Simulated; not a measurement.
# Pd4Bi8, RPBE: a self-consistent calculation at fixed positions

Program: an electronic-structure code (development build), plane waves with its own PAW datasets. The cell is disordered. It was generated, and needn't be a real material.

## Input

Lengths are in Å, energies in eV and positions fractional. Keys for the starting density, mixing and convergence are left out.

```yaml
crystal:
  lattice:
    - [7.129864, 0.366684, 1.09491]
    - [0.163892, 8.019047, 0.110542]
    - [0.118247, -1.156869, 5.145128]
  atoms:
    - { symbol: Pd, position: [0.564785, 0.358881, 0.462852] }
    - { symbol: Pd, position: [0.735972, 0.69525, 0.218179] }
    - { symbol: Pd, position: [0.975001, 0.33986, 0.296413] }
    - { symbol: Pd, position: [0.389177, 0.659032, 0.052081] }
    - { symbol: Bi, position: [0.772676, 0.05878, 0.093756] }
    - { symbol: Bi, position: [0.800257, 0.362122, 0.850914] }
    - { symbol: Bi, position: [0.86835, 0.736345, 0.698015] }
    - { symbol: Bi, position: [0.175466, 0.477109, 0.698613] }
    - { symbol: Bi, position: [0.598174, 0.01075, 0.615341] }
    - { symbol: Bi, position: [0.180557, 0.998089, 0.17165] }
    - { symbol: Bi, position: [0.25803, 0.827157, 0.602022] }
    - { symbol: Bi, position: [0.368156, 0.291159, 0.024641] }
kpoints:
  mp_grid: { grid: [3, 3, 4], shift: [0.5, 0.5, 0.0] }
magnetization:
  spin_polarized: false
scf:
  occupations: { method: methfessel_paxton, width: 0.0249 }
  lower_state_search: "off"
hamiltonian:
  pseudopotentials: { kind: paw }
  xc: rpbe
basis:
  ecutwfc: 420
```

## Result

- Free energy: -127214.8238 eV per cell, -10601.2353 eV per atom (its zero depends on the PAW datasets)
- Energy extrapolated to zero smearing: -127214.8238 eV per cell
- Valence electrons: 192
- k-points at the start of the run: 19
- Spin: not polarised

Electrons near each atom are the smooth valence density's integral over a sphere (radii in Å: Pd 1.40, Bi 1.40). The spheres may overlap, only waves up to 11 Å⁻¹ are summed, and the values aren't ionic charges.

| Atom | Electrons |
|---|---|
| Pd 1 | 17.22 |
| Pd 2 | 17.22 |
| Pd 3 | 17.29 |
| Pd 4 | 17.20 |
| Bi 5 | 13.00 |
| Bi 6 | 12.92 |
| Bi 7 | 12.98 |
| Bi 8 | 12.97 |
| Bi 9 | 13.00 |
| Bi 10 | 12.94 |
| Bi 11 | 12.96 |
| Bi 12 | 12.95 |

Long-wave Fourier components of the smooth valence density, as its integral over the cell times exp(-iG·r), in electrons:

| h k l | d, Å | Re | Im |
|---|---|---|---|
| 0 1 0 | 7.803 | -15.4 | -2.69 |
| 1 0 0 | 7.088 | -6.99 | 11.3 |
| 1 1 0 | 5.558 | 3.94 | -0.21 |
| 0 0 1 | 5.080 | 6.34 | -10.7 |
| 1 -1 0 | 4.983 | -7.52 | 2.61 |
| 0 1 -1 | 4.764 | 9.34 | 4.73 |
| 1 0 1 | 4.529 | 5.92 | -6.86 |
| 1 -1 1 | 4.152 | 21.1 | -5.97 |
| 0 2 0 | 3.902 | -14.1 | 20.9 |
| 0 1 1 | 3.884 | -6.29 | -2.22 |
| 1 0 -1 | 3.820 | -6.90 | -3.62 |
| 1 1 -1 | 3.782 | 33.3 | -2.69 |
| 1 1 1 | 3.718 | -19.9 | -10.0 |
| 1 2 0 | 3.588 | 9.13 | -0.22 |

This state isn't known to be the ground state.
